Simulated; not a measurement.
# Rb2VCl4, a composed functional: a self-consistent calculation at fixed positions

Program: an electronic-structure code (development build), plane waves with its own PAW datasets. The cell is a known structure type with other elements put in, at an estimated volume. It was generated, and needn't be a real material.

## Input

Lengths are in Å, energies in eV and positions fractional. Keys for the starting density, mixing and convergence are left out.

```yaml
crystal:
  lattice:
    - [0.0, 5.229612, 0.0]
    - [5.229612, 0.0, 0.0]
    - [2.614806, 2.614806, -8.01884]
  atoms:
    - { symbol: Rb, position: [0.362, 0.362, 0.276] }
    - { symbol: Rb, position: [0.638, 0.638, 0.724] }
    - { symbol: V, position: [0.0, 0.0, 0.0] }
    - { symbol: Cl, position: [0.6544, 0.1544, 0.6912] }
    - { symbol: Cl, position: [0.1544, 0.6544, 0.6912] }
    - { symbol: Cl, position: [0.3456, 0.8456, 0.3088] }
    - { symbol: Cl, position: [0.8456, 0.3456, 0.3088] }
kpoints:
  mp_grid: { grid: [2, 2, 1], shift: [0, 0, 0] }
magnetization:
  spin_polarized: false
scf:
  occupations: { method: methfessel_paxton, width: 0.0442 }
hamiltonian:
  pseudopotentials: { kind: paw }
  xc: { exchange: pbesol, correlation: pbesol, exx: { coeff: 0.299 } }
basis:
  ecutwfc: 420
```

## Result

The hybrid ran on the mesh above. Its free energy and density were then corrected to a 4×4×3 mesh, by adding the change that a PBEsol run showed between the two meshes.

- Free energy: -13639.5008 eV per cell, -1948.5001 eV per atom (its zero depends on the PAW datasets)
- Valence electrons: 59
- k-points at the start of the run: 3
- Spin: not polarised

Electrons near each atom are the smooth valence density's integral over a sphere (radii in Å: Rb 1.40, V 1.40, Cl 1.28). The spheres may overlap, only waves up to 11 Å⁻¹ are summed, and the values aren't ionic charges.

| Atom | Electrons |
|---|---|
| Rb 1 | 7.70 |
| Rb 2 | 7.70 |
| V 3 | 11.19 |
| Cl 4 | 6.24 |
| Cl 5 | 6.24 |
| Cl 6 | 6.24 |
| Cl 7 | 6.24 |

Long-wave Fourier components of the smooth valence density, as its integral over the cell times exp(-iG·r), in electrons:

| h k l | d, Å | Re | Im |
|---|---|---|---|
| 0 0 1 | 8.019 | -0.30 | 0.00 |
| 0 1 0 | 4.972 | 1.97 | 0.00 |
| 0 1 1 | 4.972 | 1.97 | 0.00 |
| 1 0 0 | 4.972 | 1.97 | 0.00 |
| 1 0 1 | 4.972 | 1.97 | 0.00 |
| 0 0 2 | 4.009 | -16.0 | 0.00 |
| 0 1 2 | 3.738 | 18.4 | 0.00 |
| 0 1 -1 | 3.738 | 18.4 | 0.00 |
| 1 0 2 | 3.738 | 18.4 | 0.00 |
| 1 0 -1 | 3.738 | 18.4 | 0.00 |
| 1 1 1 | 3.698 | 1.52 | 0.00 |
| 1 -1 0 | 3.698 | 1.54 | 0.00 |
| 1 1 0 | 3.358 | 13.0 | 0.00 |
| 1 1 2 | 3.358 | 13.0 | 0.00 |

A later search on this cell and these settings reached a state 37 meV per atom lower, so the state above isn't the ground state.
